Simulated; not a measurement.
# Br8PtGa2, PBEsol with spin-orbit coupling: a self-consistent calculation at fixed positions

Program: an electronic-structure code (development build), plane waves with its own PAW datasets. The cell is a known structure type with other elements put in, then strained and with its atoms displaced. It was generated, and needn't be a real material.

## Input

Lengths are in Å, energies in eV and positions fractional. Keys for the starting density, mixing and convergence are left out.

```yaml
crystal:
  lattice:
    - [6.454554, 4.191311, -0.04642]
    - [6.485998, -4.240641, 0.027827]
    - [0.584883, 0.06394, -7.018637]
  atoms:
    - { symbol: Br, position: [0.334518, 0.882267, 0.853366] }
    - { symbol: Br, position: [0.070485, 0.671079, 0.167709] }
    - { symbol: Br, position: [0.674897, 0.087712, 0.150691] }
    - { symbol: Br, position: [0.934581, 0.319626, 0.858267] }
    - { symbol: Br, position: [0.38839, 0.386676, 0.713564] }
    - { symbol: Br, position: [0.624538, 0.618336, 0.320266] }
    - { symbol: Pt, position: [0.008894, 0.984609, 0.010565] }
    - { symbol: Br, position: [0.158815, 0.159658, 0.374806] }
    - { symbol: Br, position: [0.829471, 0.817253, 0.613359] }
    - { symbol: Ga, position: [0.200558, 0.19144, 0.659587] }
    - { symbol: Ga, position: [0.78701, 0.806894, 0.316187] }
kpoints:
  mp_grid: { grid: [3, 3, 3], shift: [0.0, 0.0, 0.0] }
magnetization:
  noncollinear: true
  spin_orbit: true
scf:
  occupations: { method: fermi_dirac }
hamiltonian:
  pseudopotentials: { kind: paw_fr }
  xc: pbesol
basis:
  ecutwfc: 420
```

## Result

- Free energy: -41804.1404 eV per cell, -3800.3764 eV per atom (its zero depends on the PAW datasets)
- Energy extrapolated to zero smearing: -41804.1384 eV per cell
- Valence electrons: 100
- k-points at the start of the run: 14
- Spin: spinor wavefunctions, with every site's spin moment under 0.01 μB

Electrons near each atom are the smooth valence density's integral over a sphere (radii in Å: Br 1.40, Pt 1.40, Ga 1.40). The spheres may overlap, only waves up to 11 Å⁻¹ are summed, and the values aren't ionic charges.

| Atom | Electrons |
|---|---|
| Br 1 | 6.06 |
| Br 2 | 6.20 |
| Br 3 | 6.14 |
| Br 4 | 6.09 |
| Br 5 | 6.00 |
| Br 6 | 6.11 |
| Pt 7 | 16.86 |
| Br 8 | 6.22 |
| Br 9 | 6.20 |
| Ga 10 | 12.36 |
| Ga 11 | 12.77 |

Long-wave Fourier components of the smooth valence density, as its integral over the cell times exp(-iG·r), in electrons:

| h k l | d, Å | Re | Im |
|---|---|---|---|
| 0 1 0 | 7.086 | 25.4 | 2.97 |
| 1 0 0 | 7.027 | 24.8 | -0.05 |
| 0 0 1 | 7.017 | 5.89 | -2.38 |
| 1 1 0 | 6.447 | -6.36 | -0.72 |
| 1 0 1 | 5.125 | 35.8 | -2.49 |
| 0 1 1 | 5.065 | 33.4 | -0.84 |
| 1 1 1 | 4.961 | 38.9 | 3.17 |
| 0 1 -1 | 4.910 | -8.85 | 3.52 |
| 1 0 -1 | 4.820 | -9.94 | 1.32 |
| 1 1 -1 | 4.559 | 14.4 | 1.38 |
| 1 -1 0 | 4.215 | 37.4 | -0.63 |
| 1 2 0 | 3.843 | -8.43 | -0.26 |
| 2 1 0 | 3.815 | -10.3 | -3.43 |
| 1 -1 1 | 3.643 | -12.1 | -2.16 |

This state isn't known to be the ground state.
